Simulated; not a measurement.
# Zn2C2O6, PBE: a self-consistent calculation at fixed positions

Program: an electronic-structure code (development build), plane waves with its own PAW datasets. The cell is strained, with displaced atoms. It was generated, and needn't be a real material.

## Input

Lengths are in Å, energies in eV and positions fractional. Keys for the starting density, mixing and convergence are left out.

```yaml
crystal:
  lattice:
    - [4.669194, -0.004109, -0.015877]
    - [-2.338156, 4.03918, -0.011713]
    - [-2.352874, 1.323337, 5.037076]
  atoms:
    - { symbol: Zn, position: [0.970497, 0.994198, 0.971355] }
    - { symbol: Zn, position: [0.503098, 0.505865, 0.505697] }
    - { symbol: C, position: [0.259574, 0.809459, 0.696377] }
    - { symbol: C, position: [0.800885, 0.277658, 0.304215] }
    - { symbol: O, position: [0.550996, 0.763391, 0.710654] }
    - { symbol: O, position: [0.247428, 0.064281, 0.718475] }
    - { symbol: O, position: [0.942993, 0.463151, 0.715951] }
    - { symbol: O, position: [0.489212, 0.245912, 0.231533] }
    - { symbol: O, position: [0.745985, 0.945978, 0.27049] }
    - { symbol: O, position: [0.028648, 0.547213, 0.225286] }
kpoints:
  mp_grid: { grid: [5, 5, 4], shift: [0.5, 0.0, 0.5] }
magnetization:
  spin_polarized: false
scf:
  occupations: { method: fermi_dirac, width: 0.0406 }
  lower_state_search: "off"
hamiltonian:
  pseudopotentials: { kind: paw }
  xc: pbe
basis:
  ecutwfc: 420
```

## Result

- Free energy: -10539.3243 eV per cell, -1053.9324 eV per atom (its zero depends on the PAW datasets)
- Energy extrapolated to zero smearing: -10539.3243 eV per cell
- Valence electrons: 68
- k-points at the start of the run: 50
- Spin: not polarised

Electrons near each atom are the smooth valence density's integral over a sphere (radii in Å: Zn 1.40, C 1.06, O 0.95). The spheres may overlap, only waves up to 11 Å⁻¹ are summed, and the values aren't ionic charges.

| Atom | Electrons |
|---|---|
| Zn 1 | 11.34 |
| Zn 2 | 12.02 |
| C 3 | 4.76 |
| C 4 | 5.58 |
| O 5 | 5.81 |
| O 6 | 5.97 |
| O 7 | 5.70 |
| O 8 | 5.95 |
| O 9 | 5.72 |
| O 10 | 6.04 |

Long-wave Fourier components of the smooth valence density, as the integral over the cell of the density times exp(-iG·r), in electrons:

| h k l | d, Å | Re | Im |
|---|---|---|---|
| 0 0 1 | 5.035 | -4.95 | 1.76 |
| 0 1 0 | 3.910 | 0.65 | 0.54 |
| 1 -1 -1 | 3.908 | 0.39 | -3.61 |
| 1 0 0 | 3.891 | 0.25 | 4.03 |
| 1 0 -1 | 3.578 | 8.71 | 0.13 |
| 1 -1 0 | 3.564 | 8.67 | 0.05 |
| 0 1 1 | 3.546 | 8.68 | 1.34 |
| 0 1 -1 | 2.771 | 21.0 | -3.05 |
| 1 -1 -2 | 2.762 | 24.8 | -1.73 |
| 1 0 1 | 2.744 | 23.3 | 1.56 |
| 0 0 2 | 2.518 | -9.72 | -3.90 |
| 1 0 -2 | 2.432 | 3.05 | -3.39 |
| 1 -1 1 | 2.419 | 0.34 | 2.77 |
| 0 1 2 | 2.408 | 0.74 | 5.53 |

This state isn't known to be the ground state.
